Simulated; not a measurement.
# Ge2Si4Y4, a composed functional: a self-consistent calculation at fixed positions

Program: an electronic-structure code (development build), plane waves with its own PAW datasets. The cell is a known structure type with other elements put in, at an estimated volume. It was generated, and needn't be a real material.

## Input

Lengths are in Å, energies in eV and positions fractional. Keys for the starting density, mixing and convergence are left out.

```yaml
crystal:
  lattice:
    - [6.979283, 0.0, 0.0]
    - [0.0, 6.979283, 0.0]
    - [0.0, 0.0, 4.35986]
  atoms:
    - { symbol: Ge, position: [0.0, 0.0, 0.0] }
    - { symbol: Ge, position: [0.5, 0.5, 0.0] }
    - { symbol: Si, position: [0.376, 0.876, 0.0] }
    - { symbol: Si, position: [0.124, 0.376, 0.0] }
    - { symbol: Si, position: [0.624, 0.124, 0.0] }
    - { symbol: Si, position: [0.876, 0.624, 0.0] }
    - { symbol: "Y", position: [0.17689, 0.67689, 0.5] }
    - { symbol: "Y", position: [0.32311, 0.17689, 0.5] }
    - { symbol: "Y", position: [0.82311, 0.32311, 0.5] }
    - { symbol: "Y", position: [0.67689, 0.82311, 0.5] }
kpoints:
  mp_grid: { grid: [3, 3, 4], shift: [0.5, 0.5, 0.0] }
magnetization:
  spin_polarized: false
scf:
  occupations: { method: fermi_dirac, width: 0.0165 }
  lower_state_search: "off"
hamiltonian:
  pseudopotentials: { kind: paw }
  xc: { exchange: { pbe: 0.54, slater: 0.46 }, correlation: pbe }
basis:
  ecutwfc: 420
```

## Result

- Free energy: -26083.3309 eV per cell, -2608.3331 eV per atom (its zero depends on the PAW datasets)
- Energy extrapolated to zero smearing: -26083.3250 eV per cell
- Valence electrons: 88
- k-points at the start of the run: 9
- Spin: not polarised

Electrons near each atom are the smooth valence density's integral over a sphere (radii in Å: Ge 1.40, Si 1.40, Y 1.40). The spheres may overlap, only waves up to 11 Å⁻¹ are summed, and the values aren't ionic charges.

| Atom | Electrons |
|---|---|
| Ge 1 | 12.83 |
| Ge 2 | 12.83 |
| Si 3 | 3.34 |
| Si 4 | 3.34 |
| Si 5 | 3.34 |
| Si 6 | 3.34 |
| Y 7 | 8.90 |
| Y 8 | 8.90 |
| Y 9 | 8.90 |
| Y 10 | 8.90 |

Long-wave Fourier components of the smooth valence density, as its integral over the cell times exp(-iG·r), in electrons:

| h k l | d, Å | Re | Im |
|---|---|---|---|
| 1 1 0 | 4.935 | 12.4 | 0.00 |
| 1 -1 0 | 4.935 | 12.4 | 0.00 |
| 0 0 1 | 4.360 | 2.29 | 0.00 |
| 0 2 0 | 3.490 | 6.11 | 0.00 |
| 2 0 0 | 3.490 | 6.11 | 0.00 |
| 1 1 1 | 3.267 | 22.1 | 0.00 |
| 1 1 -1 | 3.267 | 22.1 | 0.00 |
| 1 -1 1 | 3.267 | 22.1 | 0.00 |
| 1 -1 -1 | 3.267 | 22.1 | 0.00 |
| 1 2 0 | 3.121 | -12.1 | 0.00 |
| 1 -2 0 | 3.121 | 12.1 | 0.00 |
| 2 1 0 | 3.121 | 12.1 | 0.00 |
| 2 -1 0 | 3.121 | -12.1 | 0.00 |
| 0 2 1 | 2.724 | 29.4 | 0.00 |

This state isn't known to be the ground state.
